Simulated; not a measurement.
# CoF3, LDA +U: a self-consistent calculation at fixed positions

Program: an electronic-structure code (development build), plane waves with its own PAW datasets. The cell is a known structure type with other elements put in, at an estimated volume. It was generated, and needn't be a real material.

## Input

Lengths are in Å, energies in eV and positions fractional. Keys for the starting density, mixing and convergence are left out.

```yaml
crystal:
  lattice:
    - [3.64608014, 0.0, 0.0]
    - [0.0, 3.64608014, 0.0]
    - [0.0, 0.0, 3.64608014]
  atoms:
    - { symbol: Co, position: [0.0, 0.0, 0.0], spin: 3.0 }
    - { symbol: F, position: [0.5, 0.0, 0.0] }
    - { symbol: F, position: [0.0, 0.5, 0.0] }
    - { symbol: F, position: [0.0, 0.0, 0.5] }
kpoints:
  mp_grid: { grid: [5, 5, 5], shift: [0.0, 0.0, 0.0] }
magnetization:
  spin_polarized: true
scf:
  occupations: { method: fermi_dirac }
hamiltonian:
  pseudopotentials: { kind: paw }
  xc: lda
  hubbard:
    sites: [{ species: Co, l: d, u_eff: 4.54 }]
    projectors: all-electron-ortho-atomic
basis:
  ecutwfc: 420
```

## Result

- Free energy: -7439.7995 eV per cell, -1859.9499 eV per atom (its zero depends on the PAW datasets)
- Energy extrapolated to zero smearing: -7439.7896 eV per cell
- Valence electrons: 38
- k-points at the start of the run: 63 (the crystal's symmetry wasn't imposed)
- Spin: collinear
- Total spin moment of the cell: about 3.9 μB

Electrons near each atom are the smooth valence density's integral over a sphere (radii in Å: Co 1.39, F 0.96). The spheres may overlap, only waves up to 11 Å⁻¹ are summed, and the values aren't ionic charges. The spin moments are the program's own, from other spheres that don't overlap.

| Atom | Electrons | Spin moment, μB |
|---|---|---|
| Co 1 | 18.09 | 3.04 |
| F 2 | 6.78 | 0.16 |
| F 3 | 6.77 | 0.20 |
| F 4 | 6.77 | 0.20 |

Eigenvalues of the Hubbard occupation matrices (spin up; spin down):

- Co 1 3d: 0.98 0.99 1.00 1.00 1.00; 0.16 0.17 0.23 0.23 0.99

Long-wave Fourier components of the smooth valence density, as the integral over the cell of the density times exp(-iG·r), in electrons:

| h k l | d, Å | Re | Im |
|---|---|---|---|
| 0 0 1 | 3.646 | 19.2 | 0.00 |
| 0 1 0 | 3.646 | 19.2 | 0.00 |
| 1 0 0 | 3.646 | 19.1 | 0.00 |
| 0 1 1 | 2.578 | 6.21 | 0.00 |
| 0 1 -1 | 2.578 | 6.38 | 0.00 |
| 1 0 1 | 2.578 | 6.26 | 0.00 |
| 1 0 -1 | 2.578 | 6.26 | 0.00 |
| 1 1 0 | 2.578 | 6.26 | 0.00 |
| 1 -1 0 | 2.578 | 6.26 | 0.00 |
| 1 1 1 | 2.105 | -2.76 | 0.00 |
| 1 1 -1 | 2.105 | -2.67 | 0.00 |
| 1 -1 1 | 2.105 | -2.67 | 0.00 |
| 1 -1 -1 | 2.105 | -2.76 | 0.00 |
| 0 0 2 | 1.823 | 19.5 | 0.00 |

A later search on this cell and these settings reached a state 7.1 meV per atom lower, so the state above isn't the ground state.
